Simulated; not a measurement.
# Er4F4Te4, a composed functional: a self-consistent calculation at fixed positions

Program: an electronic-structure code (development build), plane waves with its own PAW datasets. The cell is a known structure type with other elements put in, then strained and with its atoms displaced. It was generated, and needn't be a real material.

## Input

Lengths are in Å, energies in eV and positions fractional. Keys for the starting density, mixing and convergence are left out.

```yaml
crystal:
  lattice:
    - [7.210577, 0.010756, 0.008183]
    - [0.005788, 3.882289, -0.007458]
    - [0.010718, -0.018152, 9.451266]
  atoms:
    - { symbol: Er, position: [0.212458, 0.225566, 0.356962] }
    - { symbol: Er, position: [0.275661, 0.704242, 0.853379] }
    - { symbol: Er, position: [0.72646, 0.302954, 0.170678] }
    - { symbol: Er, position: [0.772168, 0.7759, 0.654709] }
    - { symbol: F, position: [0.093435, 0.244364, 0.047627] }
    - { symbol: F, position: [0.381953, 0.736863, 0.554448] }
    - { symbol: F, position: [0.577981, 0.25269, 0.451466] }
    - { symbol: F, position: [0.879192, 0.799753, 0.968242] }
    - { symbol: Te, position: [0.080034, 0.215486, 0.680566] }
    - { symbol: Te, position: [0.393754, 0.768342, 0.18118] }
    - { symbol: Te, position: [0.597391, 0.226851, 0.838897] }
    - { symbol: Te, position: [0.896747, 0.757119, 0.356558] }
kpoints:
  mp_grid: { grid: [3, 5, 2], shift: [0.0, 0.5, 0.5] }
magnetization:
  spin_polarized: false
scf:
  occupations: { method: gaussian, width: 0.0665 }
hamiltonian:
  pseudopotentials: { kind: paw }
  xc: { exchange: r2scan, correlation: pbe }
basis:
  ecutwfc: 500
```

## Result

- Free energy: -79606.4822 eV per cell, -6633.8735 eV per atom (its zero depends on the PAW datasets)
- Energy extrapolated to zero smearing: -79606.3596 eV per cell
- Valence electrons: 180
- k-points at the start of the run: 15
- Spin: not polarised

Electrons near each atom are the smooth valence density's integral over a sphere (radii in Å: Er 1.40, F 0.96, Te 1.40). The spheres may overlap, only waves up to 11 Å⁻¹ are summed, and the values aren't ionic charges.

| Atom | Electrons |
|---|---|
| Er 1 | 19.87 |
| Er 2 | 19.83 |
| Er 3 | 19.82 |
| Er 4 | 19.92 |
| F 5 | 6.66 |
| F 6 | 6.66 |
| F 7 | 6.67 |
| F 8 | 6.66 |
| Te 9 | 14.33 |
| Te 10 | 14.31 |
| Te 11 | 14.29 |
| Te 12 | 14.39 |

Long-wave Fourier components of the smooth valence density, as its integral over the cell times exp(-iG·r), in electrons:

| h k l | d, Å | Re | Im |
|---|---|---|---|
| 0 0 1 | 9.451 | -3.29 | -0.29 |
| 1 0 0 | 7.210 | 1.86 | 1.03 |
| 1 0 1 | 5.739 | -9.17 | -0.23 |
| 1 0 -1 | 5.726 | -9.14 | -1.69 |
| 0 0 2 | 4.726 | -28.3 | 5.85 |
| 1 0 2 | 3.957 | 32.8 | -3.67 |
| 1 0 -2 | 3.948 | -28.5 | -2.33 |
| 0 1 0 | 3.882 | 2.54 | 0.28 |
| 2 0 0 | 3.605 | -38.4 | 0.70 |
| 0 1 -1 | 3.596 | 15.0 | -3.81 |
| 0 1 1 | 3.586 | -26.2 | 2.83 |
| 1 1 0 | 3.423 | 4.33 | -1.69 |
| 1 -1 0 | 3.414 | 4.67 | 2.19 |
| 2 0 1 | 3.371 | 8.70 | 1.07 |

This state isn't known to be the ground state.
